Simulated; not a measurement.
# Sr2Ni2O4, PBE +U: a self-consistent calculation at fixed positions

Program: an electronic-structure code (development build), plane waves with its own PAW datasets. The cell is strained, with displaced atoms. It was generated, and needn't be a real material.

## Input

Lengths are in Å, energies in eV and positions fractional. Keys for the starting density, mixing and convergence are left out.

```yaml
crystal:
  lattice:
    - [3.574234, -0.038673, -0.02712]
    - [1.875467, -8.238886, 0.004691]
    - [0.029649, 0.008734, -3.623045]
  atoms:
    - { symbol: Sr, position: [0.324906, 0.340455, 0.800538] }
    - { symbol: Sr, position: [0.616756, 0.678791, 0.272936] }
    - { symbol: Ni, position: [0.002313, 0.899, 0.72768] }
    - { symbol: Ni, position: [0.980616, 0.114185, 0.251615] }
    - { symbol: O, position: [0.968225, 0.119877, 0.710619] }
    - { symbol: O, position: [0.018788, 0.875178, 0.260832] }
    - { symbol: O, position: [0.166328, 0.655279, 0.788016] }
    - { symbol: O, position: [0.773057, 0.383909, 0.215242] }
kpoints:
  mp_grid: { grid: [5, 3, 5], shift: [0.0, 0.5, 0.5] }
magnetization:
  spin_polarized: true
scf:
  occupations: { method: fermi_dirac, width: 0.1109 }
hamiltonian:
  pseudopotentials: { kind: paw }
  xc: pbe
  hubbard:
    projectors: all-electron-ortho-atomic
    sites: [{ species: Ni, l: d, u_eff: 3.92 }]
basis:
  ecutwfc: 420
```

## Result

- Free energy: -21037.0918 eV per cell, -2629.6365 eV per atom (its zero depends on the PAW datasets)
- Energy extrapolated to zero smearing: -21037.0821 eV per cell
- Valence electrons: 80
- k-points at the start of the run: 38
- Spin: collinear
- Total spin moment of the cell: about 0.0 μB

Electrons near each atom are the smooth valence density's integral over a sphere (radii in Å: Sr 1.40, Ni 1.38, O 0.95). The spheres may overlap, only waves up to 11 Å⁻¹ are summed, and the values aren't ionic charges. The spin moments are the program's own, from other spheres that don't overlap.

| Atom | Electrons | Spin moment, μB |
|---|---|---|
| Sr 1 | 8.23 | 0.00 |
| Sr 2 | 8.28 | 0.00 |
| Ni 3 | 18.79 | 0.01 |
| Ni 4 | 18.50 | 0.02 |
| O 5 | 5.86 | -0.01 |
| O 6 | 5.81 | 0.00 |
| O 7 | 5.64 | 0.00 |
| O 8 | 5.64 | -0.01 |

Long-wave Fourier components of the smooth valence density, as its integral over the cell times exp(-iG·r), in electrons:

| h k l | d, Å | Re | Im |
|---|---|---|---|
| 0 1 0 | 8.218 | 18.9 | 0.53 |
| 0 2 0 | 4.109 | -1.13 | 0.63 |
| 0 0 1 | 3.623 | -0.52 | -0.53 |
| 1 1 0 | 3.507 | 32.1 | 0.50 |
| 1 0 0 | 3.476 | 34.8 | 1.35 |
| 0 1 -1 | 3.321 | 4.41 | -3.44 |
| 0 1 1 | 3.309 | -14.0 | -1.23 |
| 1 2 0 | 3.023 | 9.77 | 0.98 |
| 1 -1 0 | 2.964 | 25.8 | 1.64 |
| 0 3 0 | 2.739 | -2.07 | -2.88 |
| 0 2 -1 | 2.724 | 14.5 | -0.47 |
| 0 2 1 | 2.711 | -16.6 | 1.99 |
| 1 1 1 | 2.538 | -25.1 | -0.29 |
| 1 0 1 | 2.529 | 10.7 | 0.83 |

This state isn't known to be the ground state.
